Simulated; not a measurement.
# Os3Be, PBE: a self-consistent calculation at fixed positions

Program: an electronic-structure code (development build), plane waves with its own PAW datasets. The cell is a known structure type with other elements put in, then strained and with its atoms displaced. It was generated, and needn't be a real material.

## Input

Lengths are in Å, energies in eV and positions fractional. Keys for the starting density, mixing and convergence are left out.

```yaml
crystal:
  lattice:
    - [3.758061, 0.041754, -0.019496]
    - [0.041754, 3.705366, -0.041986]
    - [-0.019496, -0.041986, 3.649802]
  atoms:
    - { symbol: Os, position: [0.940185, 0.543461, 0.497462] }
    - { symbol: Os, position: [0.531162, 0.011766, 0.528448] }
    - { symbol: Os, position: [0.51845, 0.519148, 0.952109] }
    - { symbol: Be, position: [0.018009, 0.934024, 0.999554] }
kpoints:
  mp_grid: { grid: [5, 5, 5], shift: [0.5, 0.5, 0.5] }
magnetization:
  spin_polarized: false
scf:
  occupations: { method: fermi_dirac }
  lower_state_search: "off"
hamiltonian:
  pseudopotentials: { kind: paw }
  xc: pbe
basis:
  ecutwfc: 420
```

## Result

- Free energy: -34242.8979 eV per cell, -8560.7245 eV per atom (its zero depends on the PAW datasets)
- Energy extrapolated to zero smearing: -34242.8418 eV per cell
- Valence electrons: 50
- k-points at the start of the run: 63
- Spin: not polarised

Electrons near each atom are the smooth valence density's integral over a sphere (radii in Å: Os 1.40, Be 1.31). The spheres may overlap, only waves up to 11 Å⁻¹ are summed, and the values aren't ionic charges.

| Atom | Electrons |
|---|---|
| Os 1 | 15.62 |
| Os 2 | 15.56 |
| Os 3 | 15.59 |
| Be 4 | 2.46 |

Long-wave Fourier components of the smooth valence density, as its integral over the cell times exp(-iG·r), in electrons:

| h k l | d, Å | Re | Im |
|---|---|---|---|
| 1 0 0 | 3.757 | -10.6 | 7.38 |
| 0 1 0 | 3.704 | -9.60 | 3.87 |
| 0 0 1 | 3.649 | -10.2 | 4.98 |
| 1 1 0 | 2.667 | -7.45 | -0.44 |
| 1 0 -1 | 2.631 | -6.22 | 0.21 |
| 0 1 -1 | 2.629 | -7.05 | 0.34 |
| 1 -1 0 | 2.609 | -5.76 | -3.99 |
| 1 0 1 | 2.604 | -7.15 | -7.37 |
| 0 1 1 | 2.571 | -7.16 | -1.26 |
| 1 1 -1 | 2.178 | 17.0 | -3.00 |
| 1 -1 1 | 2.131 | 15.4 | 3.41 |
| 1 1 1 | 2.130 | 16.5 | -1.42 |
| 1 -1 -1 | 2.113 | 15.5 | 1.93 |
| 2 0 0 | 1.879 | 11.7 | 0.35 |

This state isn't known to be the ground state.
